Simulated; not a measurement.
# O2Mo2Br2, a composed functional: a self-consistent calculation at fixed positions

Program: an electronic-structure code (development build), plane waves with its own PAW datasets. The cell is a known structure type with other elements put in, at an estimated volume. It was generated, and needn't be a real material.

## Input

Lengths are in Å, energies in eV and positions fractional. Keys for the starting density, mixing and convergence are left out.

```yaml
crystal:
  lattice:
    - [3.6071, 0.0, 0.0]
    - [0.0, 3.6071, 0.0]
    - [0.0, 0.0, 8.185651]
  atoms:
    - { symbol: O, position: [0.0, 0.0, 0.0] }
    - { symbol: O, position: [0.5, 0.5, 0.0] }
    - { symbol: Mo, position: [0.0, 0.5, 0.1311], spin: 2.0 }
    - { symbol: Mo, position: [0.5, 0.0, 0.8689], spin: -2.0 }
    - { symbol: Br, position: [0.0, 0.5, 0.6699] }
    - { symbol: Br, position: [0.5, 0.0, 0.3301] }
kpoints:
  mp_grid: { grid: [5, 5, 3], shift: [0, 0, 0] }
magnetization:
  spin_polarized: true
scf:
  occupations: { method: fermi_dirac }
hamiltonian:
  pseudopotentials: { kind: paw }
  xc: { preset: r2scan0, exx: 0.301 }
basis:
  ecutwfc: 500
```

## Result

- Free energy: -16653.1819 eV per cell, -2775.5303 eV per atom (its zero depends on the PAW datasets)
- Energy extrapolated to zero smearing: -16653.1818 eV per cell
- Valence electrons: 54
- k-points at the start of the run: 12
- Spin: collinear
- Total spin moment of the cell: about 0.0 μB

Electrons near each atom are the smooth valence density's integral over a sphere (radii in Å: O 0.95, Mo 1.40, Br 1.40). The spheres may overlap, only waves up to 11 Å⁻¹ are summed, and the values aren't ionic charges. The spin moments are the program's own, from other spheres that don't overlap.

| Atom | Electrons | Spin moment, μB |
|---|---|---|
| O 1 | 5.87 | 0.09 |
| O 2 | 5.87 | -0.09 |
| Mo 3 | 12.46 | 1.74 |
| Mo 4 | 12.46 | -1.74 |
| Br 5 | 6.13 | -0.10 |
| Br 6 | 6.13 | 0.10 |

Long-wave Fourier components of the smooth valence density, as its integral over the cell times exp(-iG·r), in electrons:

| h k l | d, Å | Re | Im |
|---|---|---|---|
| 0 0 1 | 8.186 | 22.7 | 0.00 |
| 0 0 2 | 4.093 | 4.29 | 0.00 |
| 0 1 1 | 3.301 | 0.00 | 6.09 |
| 0 1 -1 | 3.301 | 0.00 | -6.09 |
| 1 0 1 | 3.301 | 0.00 | -6.29 |
| 1 0 -1 | 3.301 | 0.00 | 6.29 |
| 0 0 3 | 2.729 | 2.40 | 0.00 |
| 0 1 2 | 2.706 | 0.00 | 17.4 |
| 0 1 -2 | 2.706 | 0.00 | -17.4 |
| 1 0 2 | 2.706 | 0.00 | -17.5 |
| 1 0 -2 | 2.706 | 0.00 | 17.5 |
| 1 1 0 | 2.551 | -8.77 | 0.00 |
| 1 -1 0 | 2.551 | -8.77 | 0.00 |
| 1 1 1 | 2.435 | 1.10 | 0.00 |

This state isn't known to be the ground state.
